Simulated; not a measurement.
# O2HgCs2, a composed functional: a self-consistent calculation at fixed positions

Program: an electronic-structure code (development build), plane waves with its own PAW datasets. The cell matches entry 1537428 of the Crystallography Open Database, at 0.973 times its volume per atom.

## Input

Lengths are in Å, energies in eV and positions fractional. Keys for the starting density, mixing and convergence are left out.

```yaml
crystal:
  lattice:
    - [0.0, 4.310443, 0.0]
    - [4.310443, 0.0, 0.0]
    - [2.155221, 2.155221, -7.189026]
  atoms:
    - { symbol: O, position: [0.136, 0.136, 0.728] }
    - { symbol: O, position: [0.864, 0.864, 0.272] }
    - { symbol: Hg, position: [0.0, 0.0, 0.0] }
    - { symbol: Cs, position: [0.343, 0.343, 0.314] }
    - { symbol: Cs, position: [0.657, 0.657, 0.686] }
kpoints:
  mp_grid: { grid: [4, 4, 3], shift: [0.5, 0.5, 0.5] }
magnetization:
  spin_polarized: false
scf:
  occupations: { method: fermi_dirac }
  lower_state_search: "off"
hamiltonian:
  pseudopotentials: { kind: paw }
  xc: { exchange: r2scan, correlation: pbe }
basis:
  ecutwfc: 500
```

## Result

- Free energy: -26334.5158 eV per cell, -5266.9032 eV per atom (its zero depends on the PAW datasets)
- Energy extrapolated to zero smearing: -26334.5158 eV per cell
- Valence electrons: 50
- k-points at the start of the run: 16
- Spin: not polarised

Electrons near each atom are the smooth valence density's integral over a sphere (radii in Å: O 0.95, Hg 1.40, Cs 1.40). The spheres may overlap, only waves up to 11 Å⁻¹ are summed, and the values aren't ionic charges.

| Atom | Electrons |
|---|---|
| O 1 | 5.64 |
| O 2 | 5.64 |
| Hg 3 | 18.93 |
| Cs 4 | 6.72 |
| Cs 5 | 6.72 |

Long-wave Fourier components of the smooth valence density, as its integral over the cell times exp(-iG·r), in electrons:

| h k l | d, Å | Re | Im |
|---|---|---|---|
| 0 0 1 | 7.189 | 10.8 | 0.00 |
| 0 1 0 | 4.129 | 17.0 | 0.00 |
| 0 1 1 | 4.129 | 17.0 | 0.00 |
| 1 0 0 | 4.129 | 17.0 | 0.00 |
| 1 0 1 | 4.129 | 17.0 | 0.00 |
| 0 0 2 | 3.595 | -1.55 | 0.00 |
| 0 1 2 | 3.205 | 11.8 | 0.00 |
| 1 0 2 | 3.205 | 11.8 | 0.00 |
| 0 1 -1 | 3.205 | 11.8 | 0.00 |
| 1 0 -1 | 3.205 | 11.8 | 0.00 |
| 1 -1 0 | 3.048 | 28.0 | 0.00 |
| 1 1 1 | 3.048 | 28.0 | 0.00 |
| 1 -1 1 | 2.806 | 8.52 | 0.00 |
| 1 -1 -1 | 2.806 | 8.52 | 0.00 |

This state isn't known to be the ground state.
